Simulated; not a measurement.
# Hg2F4O8, a composed functional: a self-consistent calculation at fixed positions

Program: an electronic-structure code (development build), plane waves with its own PAW datasets. The cell is a known structure type with other elements put in, at an estimated volume, with no exact symmetry. It was generated, and needn't be a real material.

## Input

Lengths are in Å, energies in eV and positions fractional. Keys for the starting density, mixing and convergence are left out.

```yaml
crystal:
  lattice:
    - [-0.09912363, 4.32881662, 4.29046946]
    - [4.20510775, 0.03493256, 4.15641227]
    - [4.28837929, 4.27803196, -0.04833798]
  atoms:
    - { symbol: Hg, position: [0.376918, 0.365007, 0.393104] }
    - { symbol: Hg, position: [0.642984, 0.59662, 0.633683] }
    - { symbol: F, position: [0.976506, 0.032927, 0.965941] }
    - { symbol: F, position: [0.519965, 0.965875, 0.994519] }
    - { symbol: F, position: [0.012572, 0.033134, 0.477325] }
    - { symbol: F, position: [0.998763, 0.498471, 0.996614] }
    - { symbol: O, position: [0.233253, 0.209023, 0.245324] }
    - { symbol: O, position: [0.191165, 0.767961, 0.777213] }
    - { symbol: O, position: [0.251051, 0.237516, 0.790466] }
    - { symbol: O, position: [0.760696, 0.17079, 0.787545] }
    - { symbol: O, position: [0.818967, 0.241937, 0.244377] }
    - { symbol: O, position: [0.766021, 0.759764, 0.798438] }
    - { symbol: O, position: [0.220146, 0.841512, 0.224501] }
    - { symbol: O, position: [0.759621, 0.7527, 0.195968] }
kpoints:
  mp_grid: { grid: [4, 4, 4], shift: [0.0, 0.5, 0.0] }
magnetization:
  spin_polarized: false
scf:
  occupations: { method: fermi_dirac }
  lower_state_search: "off"
hamiltonian:
  pseudopotentials: { kind: paw }
  xc:
    exchange: { pbe: { weight: 1.0, kappa: 0.839, mu: 0.2041 } }
    correlation: pbesol
basis:
  ecutwfc: 420
```

## Result

- Free energy: -35333.3228 eV per cell, -2523.8088 eV per atom (its zero depends on the PAW datasets)
- Energy extrapolated to zero smearing: -35333.0395 eV per cell
- Valence electrons: 116
- k-points at the start of the run: 32
- Spin: not polarised

Electrons near each atom are the smooth valence density's integral over a sphere (radii in Å: Hg 1.40, F 0.96, O 0.95). The spheres may overlap, only waves up to 11 Å⁻¹ are summed, and the values aren't ionic charges.

| Atom | Electrons |
|---|---|
| Hg 1 | 18.66 |
| Hg 2 | 18.61 |
| F 3 | 6.42 |
| F 4 | 6.44 |
| F 5 | 6.45 |
| F 6 | 6.41 |
| O 7 | 5.30 |
| O 8 | 5.25 |
| O 9 | 5.37 |
| O 10 | 5.35 |
| O 11 | 5.27 |
| O 12 | 5.30 |
| O 13 | 5.24 |
| O 14 | 5.29 |

Long-wave Fourier components of the smooth valence density, as its integral over the cell times exp(-iG·r), in electrons:

| h k l | d, Å | Re | Im |
|---|---|---|---|
| 1 0 0 | 5.047 | -2.64 | 2.50 |
| 0 0 1 | 4.968 | -3.31 | 2.51 |
| 1 1 1 | 4.894 | -1.36 | 0.67 |
| 0 1 0 | 4.840 | -3.66 | -4.22 |
| 0 1 1 | 4.293 | 2.44 | 3.16 |
| 1 0 1 | 4.285 | -0.66 | 2.76 |
| 1 1 0 | 4.244 | -0.93 | -4.04 |
| 1 0 -1 | 3.085 | 26.8 | 4.46 |
| 2 1 1 | 3.046 | -27.8 | 2.90 |
| 1 -1 0 | 3.038 | 27.3 | -2.34 |
| 1 1 2 | 3.028 | -27.5 | 4.95 |
| 0 1 -1 | 2.986 | 26.4 | 8.03 |
| 1 2 1 | 2.956 | -27.1 | -1.43 |
| 1 -1 -1 | 2.624 | -23.9 | 4.24 |

This state isn't known to be the ground state.
